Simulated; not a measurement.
# Ga2Na2P4K4, PBE: a self-consistent calculation at fixed positions

Program: an electronic-structure code (development build), plane waves with its own PAW datasets. The cell is strained, with displaced atoms. It was generated, and needn't be a real material.

## Input

Lengths are in Å, energies in eV and positions fractional. Keys for the starting density, mixing and convergence are left out.

```yaml
crystal:
  lattice:
    - [-0.008897, -0.020927, 6.548066]
    - [6.808775, -0.099604, -0.009192]
    - [3.299713, 7.303084, -3.302315]
  atoms:
    - { symbol: Ga, position: [0.735288, 0.483774, 0.018921] }
    - { symbol: Ga, position: [0.292951, 0.500001, 0.027837] }
    - { symbol: Na, position: [0.236003, 0.037972, 0.979972] }
    - { symbol: Na, position: [0.749418, 0.011402, 0.005723] }
    - { symbol: P, position: [0.591828, 0.61301, 0.171743] }
    - { symbol: P, position: [0.38146, 0.392805, 0.820224] }
    - { symbol: P, position: [0.89988, 0.782196, 0.817072] }
    - { symbol: P, position: [0.076974, 0.214571, 0.171425] }
    - { symbol: K, position: [0.82548, 0.419152, 0.647074] }
    - { symbol: K, position: [0.181371, 0.608182, 0.352542] }
    - { symbol: K, position: [0.683574, 0.044358, 0.359244] }
    - { symbol: K, position: [0.318713, 0.901398, 0.654867] }
kpoints:
  mp_grid: { grid: [3, 3, 3], shift: [0.0, 0.5, 0.5] }
magnetization:
  spin_polarized: false
scf:
  occupations: { method: fermi_dirac }
  lower_state_search: "off"
hamiltonian:
  pseudopotentials: { kind: paw }
  xc: pbe
basis:
  ecutwfc: 420
```

## Result

- Free energy: -19717.4625 eV per cell, -1643.1219 eV per atom (its zero depends on the PAW datasets)
- Energy extrapolated to zero smearing: -19717.4618 eV per cell
- Valence electrons: 100
- k-points at the start of the run: 14
- Spin: not polarised

Electrons near each atom are the smooth valence density's integral over a sphere (radii in Å: Ga 1.40, Na 1.40, P 1.39, K 1.40). The spheres may overlap, only waves up to 11 Å⁻¹ are summed, and the values aren't ionic charges.

| Atom | Electrons |
|---|---|
| Ga 1 | 12.10 |
| Ga 2 | 12.17 |
| Na 3 | 8.37 |
| Na 4 | 8.34 |
| P 5 | 4.65 |
| P 6 | 4.47 |
| P 7 | 4.28 |
| P 8 | 4.39 |
| K 9 | 7.84 |
| K 10 | 7.82 |
| K 11 | 7.82 |
| K 12 | 7.85 |

Long-wave Fourier components of the smooth valence density, as its integral over the cell times exp(-iG·r), in electrons:

| h k l | d, Å | Re | Im |
|---|---|---|---|
| 0 0 1 | 7.340 | 29.5 | -1.99 |
| 0 1 0 | 6.246 | -11.0 | -0.21 |
| 0 1 1 | 6.107 | -10.8 | -2.71 |
| 1 0 -1 | 5.995 | -4.93 | -0.79 |
| 1 0 0 | 5.966 | -2.49 | 0.27 |
| 1 -1 -1 | 4.726 | 4.39 | 0.51 |
| 1 1 0 | 4.712 | 5.76 | -0.36 |
| 0 1 -1 | 4.030 | -7.10 | -7.43 |
| 1 1 -1 | 4.011 | -8.25 | 0.32 |
| 1 -1 0 | 4.002 | -5.42 | 1.84 |
| 1 -1 -2 | 3.945 | 10.5 | -0.38 |
| 1 0 -2 | 3.932 | -4.95 | 0.83 |
| 1 1 1 | 3.921 | 13.6 | -1.87 |
| 0 1 2 | 3.919 | -6.24 | 4.15 |

This state isn't known to be the ground state.
